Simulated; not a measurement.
# Hg2Tb2, r2SCAN: a self-consistent calculation at fixed positions

Program: an electronic-structure code (development build), plane waves with its own PAW datasets. The cell is disordered. It was generated, and needn't be a real material.

## Input

Lengths are in Å, energies in eV and positions fractional. Keys for the starting density, mixing and convergence are left out.

```yaml
crystal:
  lattice:
    - [4.452057, 0.576469, 1.13473]
    - [-0.246572, 4.931119, 0.096062]
    - [-0.08387, -0.34485, 4.522625]
  atoms:
    - { symbol: Hg, position: [0.946982, 0.199144, 0.362694] }
    - { symbol: Hg, position: [0.970682, 0.6578, 0.12067] }
    - { symbol: Tb, position: [0.381569, 0.577328, 0.524763] }
    - { symbol: Tb, position: [0.570085, 0.07525, 0.938293] }
kpoints:
  mp_grid: { grid: [4, 4, 4], shift: [0.5, 0.0, 0.0] }
magnetization:
  spin_polarized: false
scf:
  occupations: { method: fermi_dirac }
  lower_state_search: standard
hamiltonian:
  pseudopotentials: { kind: paw }
  xc: r2scan
basis:
  ecutwfc: 500
```

## Result

- Free energy: -47558.7954 eV per cell, -11889.6988 eV per atom (its zero depends on the PAW datasets)
- Energy extrapolated to zero smearing: -47558.6372 eV per cell
- Valence electrons: 78
- k-points at the start of the run: 32
- Spin: not polarised

Electrons near each atom are the smooth valence density's integral over a sphere (radii in Å: Hg 1.40, Tb 1.40). The spheres may overlap, only waves up to 11 Å⁻¹ are summed, and the values aren't ionic charges.

| Atom | Electrons |
|---|---|
| Hg 1 | 18.90 |
| Hg 2 | 18.89 |
| Tb 3 | 16.88 |
| Tb 4 | 16.86 |

Long-wave Fourier components of the smooth valence density, as its integral over the cell times exp(-iG·r), in electrons:

| h k l | d, Å | Re | Im |
|---|---|---|---|
| 0 1 0 | 4.908 | -3.79 | -1.71 |
| 1 0 0 | 4.499 | 6.73 | 4.48 |
| 0 0 1 | 4.416 | 0.30 | -15.3 |
| 1 0 1 | 3.574 | 4.53 | -12.9 |
| 1 1 0 | 3.487 | 3.41 | 12.5 |
| 0 1 -1 | 3.413 | 13.9 | 1.42 |
| 1 -1 0 | 3.169 | -13.2 | 12.0 |
| 0 1 1 | 3.166 | 11.8 | 9.69 |
| 1 1 1 | 2.910 | -33.2 | 17.4 |
| 1 -1 1 | 2.869 | -17.2 | -26.9 |
| 1 0 -1 | 2.850 | -3.88 | 32.5 |
| 1 1 -1 | 2.591 | -20.7 | 16.8 |
| 0 2 0 | 2.454 | -1.01 | -31.5 |
| 1 -1 -1 | 2.356 | -14.3 | -21.4 |

This state isn't known to be the ground state.
